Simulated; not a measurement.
# PbCsBr3, r2SCAN: a self-consistent calculation at fixed positions

Program: an electronic-structure code (development build), plane waves with its own PAW datasets. The cell is strained, with displaced atoms. It was generated, and needn't be a real material.

## Input

Lengths are in Å, energies in eV and positions fractional. Keys for the starting density, mixing and convergence are left out.

```yaml
crystal:
  lattice:
    - [5.65552, -0.000607, -0.042126]
    - [-0.000607, 5.695207, -0.081007]
    - [-0.042126, -0.081007, 5.572982]
  atoms:
    - { symbol: Pb, position: [0.483207, 0.49755, 0.506963] }
    - { symbol: Cs, position: [0.999373, 0.993182, 0.993194] }
    - { symbol: Br, position: [0.006196, 0.494668, 0.50521] }
    - { symbol: Br, position: [0.496234, 0.004386, 0.479924] }
    - { symbol: Br, position: [0.499907, 0.510728, 0.015141] }
kpoints:
  mp_grid: { grid: [3, 3, 3], shift: [0.5, 0.5, 0.0] }
magnetization:
  spin_polarized: false
scf:
  occupations: { method: fermi_dirac }
  lower_state_search: "off"
hamiltonian:
  pseudopotentials: { kind: paw }
  xc: r2scan
basis:
  ecutwfc: 500
```

## Result

- Free energy: -25992.2755 eV per cell, -5198.4551 eV per atom (its zero depends on the PAW datasets)
- Energy extrapolated to zero smearing: -25992.2754 eV per cell
- Valence electrons: 44
- k-points at the start of the run: 14
- Spin: not polarised

Electrons near each atom are the smooth valence density's integral over a sphere (radii in Å: Pb 1.40, Cs 1.40, Br 1.40). The spheres may overlap, only waves up to 11 Å⁻¹ are summed, and the values aren't ionic charges.

| Atom | Electrons |
|---|---|
| Pb 1 | 11.98 |
| Cs 2 | 6.66 |
| Br 3 | 6.17 |
| Br 4 | 6.15 |
| Br 5 | 6.16 |

Long-wave Fourier components of the smooth valence density, as its integral over the cell times exp(-iG·r), in electrons:

| h k l | d, Å | Re | Im |
|---|---|---|---|
| 0 1 0 | 5.693 | -10.5 | 0.13 |
| 1 0 0 | 5.655 | -10.5 | -1.50 |
| 0 0 1 | 5.571 | -10.5 | -0.28 |
| 0 1 -1 | 4.040 | 9.80 | 1.41 |
| 1 -1 0 | 4.013 | 9.69 | 1.05 |
| 1 1 0 | 4.011 | 9.63 | 1.10 |
| 1 0 -1 | 3.999 | 9.60 | 0.39 |
| 1 0 1 | 3.939 | 9.57 | 2.12 |
| 0 1 1 | 3.926 | 9.64 | 0.38 |
| 1 1 -1 | 3.304 | 5.70 | -1.57 |
| 1 -1 1 | 3.271 | 5.40 | -0.20 |
| 1 -1 -1 | 3.241 | 5.33 | -1.20 |
| 1 1 1 | 3.208 | 5.11 | -0.55 |
| 0 2 0 | 2.847 | 17.5 | 0.11 |

This state isn't known to be the ground state.
